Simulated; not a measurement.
# B2Os3Lu, r2SCAN: a self-consistent calculation at fixed positions

Program: an electronic-structure code (development build), plane waves with its own PAW datasets. The cell matches entry 1510750 of the Crystallography Open Database, at 1.016 times its volume per atom.

## Input

Lengths are in Å, energies in eV and positions fractional. Keys for the starting density, mixing and convergence are left out.

```yaml
crystal:
  lattice:
    - [5.48434009, 0.0, 0.0]
    - [-2.74217005, 4.74957927, 0.0]
    - [0.0, 0.0, 3.08047993]
  atoms:
    - { symbol: B, position: [0.3333, 0.6667, 0.0] }
    - { symbol: B, position: [0.6666, 0.3333, 0.0] }
    - { symbol: Os, position: [0.5, 0.0, 0.5] }
    - { symbol: Os, position: [0.5, 0.5, 0.5] }
    - { symbol: Os, position: [0.0, 0.5, 0.5] }
    - { symbol: Lu, position: [0.0, 0.0, 0.0] }
kpoints:
  mp_grid: { grid: [4, 4, 6], shift: [0.0, 0.0, 0.0] }
magnetization:
  spin_polarized: false
scf:
  occupations: { method: gaussian, width: 0.0135 }
  lower_state_search: "off"
hamiltonian:
  pseudopotentials: { kind: paw }
  xc: r2scan
basis:
  ecutwfc: 500
```

## Result

- Free energy: -49251.8057 eV per cell, -8208.6343 eV per atom (its zero depends on the PAW datasets)
- Energy extrapolated to zero smearing: -49251.8051 eV per cell
- Valence electrons: 79
- k-points at the start of the run: 28
- Spin: not polarised

Electrons near each atom are the smooth valence density's integral over a sphere (radii in Å: B 1.15, Os 1.40, Lu 1.40). The spheres may overlap, only waves up to 11 Å⁻¹ are summed, and the values aren't ionic charges.

| Atom | Electrons |
|---|---|
| B 1 | 3.27 |
| B 2 | 3.27 |
| Os 3 | 15.21 |
| Os 4 | 15.21 |
| Os 5 | 15.21 |
| Lu 6 | 22.91 |

Long-wave Fourier components of the smooth valence density, as its integral over the cell times exp(-iG·r), in electrons:

| h k l | d, Å | Re | Im |
|---|---|---|---|
| 0 1 0 | 4.750 | 6.25 | 0.00 |
| 1 0 0 | 4.750 | 6.25 | 0.00 |
| 1 -1 0 | 4.750 | 6.25 | 0.00 |
| 0 0 1 | 3.080 | -7.75 | 0.00 |
| 1 1 0 | 2.742 | 10.2 | 0.00 |
| 1 -2 0 | 2.742 | 10.2 | 0.00 |
| 2 -1 0 | 2.742 | 10.2 | 0.00 |
| 0 1 1 | 2.584 | 22.2 | 0.00 |
| 0 1 -1 | 2.584 | 22.2 | 0.00 |
| 1 0 1 | 2.584 | 22.2 | 0.00 |
| 1 0 -1 | 2.584 | 22.2 | 0.00 |
| 1 -1 1 | 2.584 | 22.2 | 0.00 |
| 1 -1 -1 | 2.584 | 22.2 | 0.00 |
| 0 2 0 | 2.375 | 34.0 | 0.00 |

This state isn't known to be the ground state.
